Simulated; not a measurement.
# Pb4O4H4I4, PBE: a self-consistent calculation at fixed positions

Program: an electronic-structure code (development build), plane waves with its own PAW datasets. The cell is strained, with displaced atoms. It was generated, and needn't be a real material.

## Input

Lengths are in Å, energies in eV and positions fractional. Keys for the starting density, mixing and convergence are left out.

```yaml
crystal:
  lattice:
    - [7.430345, -0.036022, -0.187018]
    - [-0.019385, 4.091792, -0.071441]
    - [-0.25031, -0.17768, 10.321121]
  atoms:
    - { symbol: Pb, position: [0.806223, 0.236809, 0.586195] }
    - { symbol: Pb, position: [0.682318, 0.697163, 0.088168] }
    - { symbol: Pb, position: [0.30034, 0.239013, 0.908905] }
    - { symbol: Pb, position: [0.180649, 0.761078, 0.430768] }
    - { symbol: O, position: [0.89877, 0.739264, 0.468148] }
    - { symbol: O, position: [0.621206, 0.279371, 0.964015] }
    - { symbol: O, position: [0.375449, 0.71219, 0.011583] }
    - { symbol: O, position: [0.11201, 0.237424, 0.525494] }
    - { symbol: H, position: [0.747642, 0.750219, 0.417391] }
    - { symbol: H, position: [0.735488, 0.223321, 0.900037] }
    - { symbol: H, position: [0.245437, 0.744444, 0.08426] }
    - { symbol: H, position: [0.242698, 0.276172, 0.601642] }
    - { symbol: I, position: [0.541473, 0.291705, 0.318219] }
    - { symbol: I, position: [0.962976, 0.725455, 0.820717] }
    - { symbol: I, position: [0.053714, 0.22799, 0.190862] }
    - { symbol: I, position: [0.447543, 0.779564, 0.683558] }
kpoints:
  mp_grid: { grid: [3, 5, 2], shift: [0.5, 0.5, 0.0] }
magnetization:
  spin_polarized: false
scf:
  occupations: { method: fermi_dirac }
  lower_state_search: "off"
hamiltonian:
  pseudopotentials: { kind: paw }
  xc: pbe
basis:
  ecutwfc: 420
```

## Result

- Free energy: -80010.9415 eV per cell, -5000.6838 eV per atom (its zero depends on the PAW datasets)
- Energy extrapolated to zero smearing: -80010.9415 eV per cell
- Valence electrons: 152
- k-points at the start of the run: 16
- Spin: not polarised

Electrons near each atom are the smooth valence density's integral over a sphere (radii in Å: Pb 1.40, O 0.95, H 0.66, I 1.40). The spheres may overlap, only waves up to 11 Å⁻¹ are summed, and the values aren't ionic charges.

| Atom | Electrons |
|---|---|
| Pb 1 | 11.85 |
| Pb 2 | 11.95 |
| Pb 3 | 11.93 |
| Pb 4 | 12.03 |
| O 5 | 5.67 |
| O 6 | 5.72 |
| O 7 | 5.64 |
| O 8 | 5.66 |
| H 9 | 0.62 |
| H 10 | 0.74 |
| H 11 | 0.58 |
| H 12 | 0.62 |
| I 13 | 15.12 |
| I 14 | 15.14 |
| I 15 | 15.12 |
| I 16 | 15.14 |

Long-wave Fourier components of the smooth valence density, as its integral over the cell times exp(-iG·r), in electrons:

| h k l | d, Å | Re | Im |
|---|---|---|---|
| 0 0 1 | 10.307 | -1.38 | 1.82 |
| 1 0 0 | 7.423 | 1.39 | -3.09 |
| 1 0 -1 | 6.171 | -10.7 | 0.18 |
| 1 0 1 | 5.887 | -7.05 | -0.07 |
| 0 0 2 | 5.153 | 5.54 | 2.53 |
| 1 0 -2 | 4.335 | -12.9 | -1.42 |
| 1 0 2 | 4.138 | 14.8 | 1.08 |
| 0 1 0 | 4.090 | -4.22 | -0.29 |
| 0 1 -1 | 3.848 | 15.9 | -3.63 |
| 0 1 1 | 3.757 | -25.4 | 3.77 |
| 2 0 0 | 3.712 | 13.8 | -3.59 |
| 1 -1 0 | 3.599 | 2.58 | -6.14 |
| 1 1 0 | 3.566 | 4.61 | -4.78 |
| 2 0 -1 | 3.549 | 29.6 | 1.10 |

This state isn't known to be the ground state.
